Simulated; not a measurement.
# Pt4K2Se6Sm, PBE: a self-consistent calculation at fixed positions

Program: an electronic-structure code (development build), plane waves with its own PAW datasets. The cell is a crystal's, with a point defect. It was generated, and needn't be a real material.

## Input

Lengths are in Å, energies in eV and positions fractional. Keys for the starting density, mixing and convergence are left out.

```yaml
crystal:
  lattice:
    - [7.934118, -0.012262, -0.008036]
    - [-0.012262, 7.933529, 0.000659]
    - [-0.005792, 0.000475, 5.725798]
  atoms:
    - { symbol: Pt, position: [9.0e-05, 0.012679, 0.010029] }
    - { symbol: Pt, position: [0.50562, 0.996019, 0.0075] }
    - { symbol: Pt, position: [0.992468, 0.504475, 0.012197] }
    - { symbol: Pt, position: [0.497639, 0.49193, 0.011929] }
    - { symbol: K, position: [0.331257, 0.671993, 0.344911] }
    - { symbol: K, position: [0.662091, 0.333405, 0.653242] }
    - { symbol: Se, position: [0.818716, 0.175983, 0.240572] }
    - { symbol: Se, position: [0.824711, 0.638138, 0.238416] }
    - { symbol: Se, position: [0.361436, 0.177677, 0.261159] }
    - { symbol: Se, position: [0.175439, 0.818072, 0.756503] }
    - { symbol: Se, position: [0.641101, 0.810348, 0.761589] }
    - { symbol: Se, position: [0.178152, 0.360166, 0.749574] }
    - { symbol: Sm, position: [0.920124, 0.93392, 0.527447] }
kpoints:
  mp_grid: { grid: [3, 3, 3], shift: [0.5, 0.0, 0.0] }
magnetization:
  spin_polarized: false
scf:
  occupations: { method: fermi_dirac }
  lower_state_search: "off"
hamiltonian:
  pseudopotentials: { kind: paw }
  xc: pbe
basis:
  ecutwfc: 420
```

## Result

- Free energy: -94222.9533 eV per cell, -7247.9195 eV per atom (its zero depends on the PAW datasets)
- Energy extrapolated to zero smearing: -94222.4766 eV per cell
- Valence electrons: 202
- k-points at the start of the run: 14
- Spin: not polarised

Electrons near each atom are the smooth valence density's integral over a sphere (radii in Å: Pt 1.40, K 1.40, Se 1.40, Sm 1.40). The spheres may overlap, only waves up to 11 Å⁻¹ are summed, and the values aren't ionic charges.

| Atom | Electrons |
|---|---|
| Pt 1 | 16.91 |
| Pt 2 | 16.93 |
| Pt 3 | 17.09 |
| Pt 4 | 16.66 |
| K 5 | 7.92 |
| K 6 | 7.92 |
| Se 7 | 15.11 |
| Se 8 | 15.26 |
| Se 9 | 14.87 |
| Se 10 | 15.04 |
| Se 11 | 15.08 |
| Se 12 | 14.83 |
| Sm 13 | 13.87 |

Long-wave Fourier components of the smooth valence density, as its integral over the cell times exp(-iG·r), in electrons:

| h k l | d, Å | Re | Im |
|---|---|---|---|
| 1 0 0 | 7.934 | 11.6 | 8.05 |
| 0 1 0 | 7.934 | 11.0 | 5.22 |
| 0 0 1 | 5.726 | 43.4 | -1.79 |
| 1 -1 0 | 5.619 | 11.8 | 0.54 |
| 1 1 0 | 5.601 | -4.04 | 10.3 |
| 1 0 -1 | 4.647 | -22.5 | -3.78 |
| 0 1 1 | 4.643 | -26.4 | -2.46 |
| 0 1 -1 | 4.643 | 12.2 | -4.61 |
| 1 0 1 | 4.638 | 11.6 | -0.21 |
| 1 -1 -1 | 4.013 | 9.66 | -2.88 |
| 1 -1 1 | 4.007 | -24.5 | 3.96 |
| 1 1 -1 | 4.007 | -12.2 | -10.6 |
| 1 1 1 | 4.001 | -14.0 | -8.39 |
| 2 0 0 | 3.967 | 17.5 | 9.38 |

This state isn't known to be the ground state.
